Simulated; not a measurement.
# K2H8Al2, r2SCAN: a self-consistent calculation at fixed positions

Program: an electronic-structure code (development build), plane waves with its own PAW datasets. The cell is strained, with displaced atoms. It was generated, and needn't be a real material.

## Input

Lengths are in Å, energies in eV and positions fractional. Keys for the starting density, mixing and convergence are left out.

```yaml
crystal:
  lattice:
    - [-0.003022, 5.474756, -0.063501]
    - [5.435262, -0.003022, -0.082582]
    - [2.812185, 2.809736, -6.54388]
  atoms:
    - { symbol: K, position: [0.362814, 0.122366, 0.75804] }
    - { symbol: K, position: [0.624823, 0.873117, 0.253801] }
    - { symbol: H, position: [0.886551, 0.795598, 0.922151] }
    - { symbol: H, position: [0.30374, 0.180358, 0.426353] }
    - { symbol: H, position: [0.689389, 0.28429, 0.914436] }
    - { symbol: H, position: [0.786856, 0.40269, 0.410119] }
    - { symbol: H, position: [0.114568, 0.200135, 0.078382] }
    - { symbol: H, position: [0.701256, 0.814143, 0.586872] }
    - { symbol: H, position: [0.313639, 0.707304, 0.087726] }
    - { symbol: H, position: [0.224634, 0.605559, 0.57865] }
    - { symbol: Al, position: [0.865533, 0.613973, 0.753434] }
    - { symbol: Al, position: [0.118183, 0.364981, 0.255773] }
kpoints:
  mp_grid: { grid: [4, 4, 3], shift: [0.0, 0.5, 0.5] }
magnetization:
  spin_polarized: false
scf:
  occupations: { method: gaussian, width: 0.2978 }
  lower_state_search: "off"
hamiltonian:
  pseudopotentials: { kind: paw }
  xc: r2scan
basis:
  ecutwfc: 500
```

## Result

- Free energy: -4294.3509 eV per cell, -357.8626 eV per atom (its zero depends on the PAW datasets)
- Energy extrapolated to zero smearing: -4294.3509 eV per cell
- Valence electrons: 32
- k-points at the start of the run: 24
- Spin: not polarised

Electrons near each atom are the smooth valence density's integral over a sphere (radii in Å: K 1.40, H 0.66, Al 1.40). The spheres may overlap, only waves up to 11 Å⁻¹ are summed, and the values aren't ionic charges.

| Atom | Electrons |
|---|---|
| K 1 | 7.83 |
| K 2 | 7.83 |
| H 3 | 0.62 |
| H 4 | 0.61 |
| H 5 | 0.65 |
| H 6 | 0.64 |
| H 7 | 0.62 |
| H 8 | 0.63 |
| H 9 | 0.64 |
| H 10 | 0.62 |
| Al 11 | 1.86 |
| Al 12 | 1.84 |

Long-wave Fourier components of the smooth valence density, as the integral over the cell of the density times exp(-iG·r), in electrons:

| h k l | d, Å | Re | Im |
|---|---|---|---|
| 0 0 1 | 6.467 | 0.18 | -0.01 |
| 1 0 1 | 5.083 | 7.29 | 0.04 |
| 0 1 1 | 5.064 | 7.21 | -0.23 |
| 1 0 0 | 5.000 | -6.79 | -0.30 |
| 0 1 0 | 4.957 | 6.99 | 0.08 |
| 1 -1 0 | 3.859 | 0.50 | 0.01 |
| 1 1 1 | 3.853 | 0.33 | -0.01 |
| 0 1 2 | 3.428 | -4.70 | 0.39 |
| 1 0 2 | 3.426 | 4.81 | -0.40 |
| 1 1 2 | 3.366 | 12.2 | -0.11 |
| 1 0 -1 | 3.350 | -5.30 | -0.44 |
| 0 1 -1 | 3.329 | -5.01 | -0.43 |
| 1 -1 -1 | 3.321 | -11.9 | -0.74 |
| 1 -1 1 | 3.307 | 12.1 | -0.05 |

This state isn't known to be the ground state.
